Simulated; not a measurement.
# Ge8Mo4, PBE with spin-orbit coupling: a self-consistent calculation at fixed positions

Program: an electronic-structure code (development build), plane waves with its own PAW datasets. The cell is strained, with displaced atoms. It was generated, and needn't be a real material.

## Input

Lengths are in Å, energies in eV and positions fractional. Keys for the starting density, mixing and convergence are left out.

```yaml
crystal:
  lattice:
    - [6.255869, 0.113731, -0.090184]
    - [0.061877, 3.539018, -0.031785]
    - [-0.122017, -0.079043, 8.815951]
  atoms:
    - { symbol: Ge, position: [0.848425, 0.239907, 0.046494] }
    - { symbol: Ge, position: [0.642055, 0.73497, 0.541439] }
    - { symbol: Ge, position: [0.359663, 0.269842, 0.447862] }
    - { symbol: Ge, position: [0.149747, 0.790189, 0.972277] }
    - { symbol: Mo, position: [0.236516, 0.231265, 0.171453] }
    - { symbol: Mo, position: [0.250412, 0.696731, 0.664508] }
    - { symbol: Mo, position: [0.755536, 0.278997, 0.316198] }
    - { symbol: Mo, position: [0.74773, 0.730455, 0.819259] }
    - { symbol: Ge, position: [0.94897, 0.225201, 0.626512] }
    - { symbol: Ge, position: [0.574125, 0.754424, 0.118391] }
    - { symbol: Ge, position: [0.432778, 0.230313, 0.873102] }
    - { symbol: Ge, position: [0.053287, 0.740108, 0.370933] }
kpoints:
  mp_grid: { grid: [3, 5, 2], shift: [0.5, 0.5, 0.0] }
magnetization:
  noncollinear: true
  spin_orbit: true
scf:
  occupations: { method: fermi_dirac }
hamiltonian:
  pseudopotentials: { kind: paw_fr }
  xc: pbe
basis:
  ecutwfc: 420
```

## Result

- Free energy: -54189.7880 eV per cell, -4515.8157 eV per atom (its zero depends on the PAW datasets)
- Energy extrapolated to zero smearing: -54189.7660 eV per cell
- Valence electrons: 168
- k-points at the start of the run: 16
- Spin: spinor wavefunctions, with every site's spin moment under 0.01 μB

Electrons near each atom are the smooth valence density's integral over a sphere (radii in Å: Ge 1.40, Mo 1.40). The spheres may overlap, only waves up to 11 Å⁻¹ are summed, and the values aren't ionic charges.

| Atom | Electrons |
|---|---|
| Ge 1 | 13.38 |
| Ge 2 | 13.24 |
| Ge 3 | 13.29 |
| Ge 4 | 13.29 |
| Mo 5 | 12.78 |
| Mo 6 | 12.68 |
| Mo 7 | 12.79 |
| Mo 8 | 12.61 |
| Ge 9 | 13.11 |
| Ge 10 | 13.15 |
| Ge 11 | 13.10 |
| Ge 12 | 13.18 |

Long-wave Fourier components of the smooth valence density, as its integral over the cell times exp(-iG·r), in electrons:

| h k l | d, Å | Re | Im |
|---|---|---|---|
| 0 0 1 | 8.812 | 0.72 | -2.39 |
| 1 0 0 | 6.251 | 1.18 | 0.53 |
| 1 0 -1 | 5.167 | -3.55 | 3.11 |
| 1 0 1 | 5.033 | -2.33 | -1.50 |
| 0 0 2 | 4.406 | 14.9 | -3.31 |
| 1 0 -2 | 3.650 | -5.14 | 0.58 |
| 1 0 2 | 3.555 | 1.58 | -5.06 |
| 0 1 0 | 3.537 | -1.12 | -0.48 |
| 0 1 -1 | 3.302 | 19.2 | -0.86 |
| 0 1 1 | 3.263 | -3.45 | -1.07 |
| 1 1 0 | 3.126 | 0.68 | -2.69 |
| 2 0 0 | 3.126 | -14.2 | -1.82 |
| 1 -1 0 | 3.033 | 4.70 | -0.74 |
| 1 1 -1 | 2.974 | 5.38 | -3.63 |

This state isn't known to be the ground state.
